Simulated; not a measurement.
# Zn8S7, PBE: a self-consistent calculation at fixed positions

Program: an electronic-structure code (development build), plane waves with its own PAW datasets. The cell is a crystal's, with a point defect. It was generated, and needn't be a real material.

## Input

Lengths are in Å, energies in eV and positions fractional. Keys for the starting density, mixing and convergence are left out.

```yaml
crystal:
  lattice:
    - [0.0, 5.43275085, 5.43275085]
    - [5.43275085, 0.0, 5.43275085]
    - [5.43275085, 5.43275085, 0.0]
  atoms:
    - { symbol: Zn, position: [0.0, 0.0, 0.0] }
    - { symbol: Zn, position: [0.0, 0.0, 0.5] }
    - { symbol: Zn, position: [0.0, 0.5, 0.0] }
    - { symbol: Zn, position: [0.000359788, 0.499880071, 0.499880071], spin: 0.25 }
    - { symbol: Zn, position: [0.5, 0.0, 0.0] }
    - { symbol: Zn, position: [0.499880071, 0.000359788, 0.499880071], spin: 0.25 }
    - { symbol: Zn, position: [0.499880071, 0.499880071, 0.000359788], spin: 0.25 }
    - { symbol: Zn, position: [0.499880071, 0.499880071, 0.499880071], spin: 0.25 }
    - { symbol: S, position: [0.125, 0.125, 0.125] }
    - { symbol: S, position: [0.125, 0.125, 0.625] }
    - { symbol: S, position: [0.125, 0.625, 0.125] }
    - { symbol: S, position: [0.125, 0.625, 0.625] }
    - { symbol: S, position: [0.625, 0.125, 0.125] }
    - { symbol: S, position: [0.625, 0.125, 0.625] }
    - { symbol: S, position: [0.625, 0.625, 0.125] }
kpoints:
  mp_grid: { grid: [3, 3, 3], shift: [0.0, 0.0, 0.0] }
magnetization:
  spin_polarized: true
scf:
  occupations: { method: fermi_dirac, width: 0.0289 }
hamiltonian:
  pseudopotentials: { kind: paw }
  xc: pbe
basis:
  ecutwfc: 420
total_charge: 1
```

## Result

- Free energy: -32882.0557 eV per cell, -2192.1370 eV per atom (its zero depends on the PAW datasets)
- Energy extrapolated to zero smearing: -32882.0522 eV per cell
- Valence electrons: 137
- k-points at the start of the run: 4
- Spin: collinear, with every site's spin moment under 0.01 μB

Electrons near each atom are the smooth valence density's integral over a sphere (radii in Å: Zn 1.40, S 1.32). The spheres may overlap, only waves up to 11 Å⁻¹ are summed, and the values aren't ionic charges.

| Atom | Electrons |
|---|---|
| Zn 1 | 11.37 |
| Zn 2 | 11.37 |
| Zn 3 | 11.37 |
| Zn 4 | 11.17 |
| Zn 5 | 11.37 |
| Zn 6 | 11.17 |
| Zn 7 | 11.17 |
| Zn 8 | 11.17 |
| S 9 | 5.41 |
| S 10 | 5.39 |
| S 11 | 5.39 |
| S 12 | 5.39 |
| S 13 | 5.39 |
| S 14 | 5.39 |
| S 15 | 5.39 |

Long-wave Fourier components of the smooth valence density, as its integral over the cell times exp(-iG·r), in electrons:

| h k l | d, Å | Re | Im |
|---|---|---|---|
| 0 0 1 | 6.273 | 3.67 | -3.68 |
| 0 1 0 | 6.273 | 3.67 | -3.68 |
| 1 0 0 | 6.273 | 3.67 | -3.68 |
| 1 1 1 | 6.273 | -3.67 | -3.68 |
| 0 1 1 | 5.433 | 0.00 | 4.82 |
| 1 0 1 | 5.433 | 0.00 | 4.82 |
| 1 1 0 | 5.433 | 0.00 | 4.82 |
| 0 1 -1 | 3.841 | -3.71 | 0.00 |
| 1 0 -1 | 3.841 | -3.71 | 0.00 |
| 1 1 2 | 3.841 | 3.71 | 0.00 |
| 1 2 1 | 3.841 | 3.71 | 0.00 |
| 1 -1 0 | 3.841 | -3.71 | 0.00 |
| 2 1 1 | 3.841 | 3.71 | 0.00 |
| 0 1 2 | 3.276 | -2.13 | -2.16 |

This state isn't known to be the ground state.
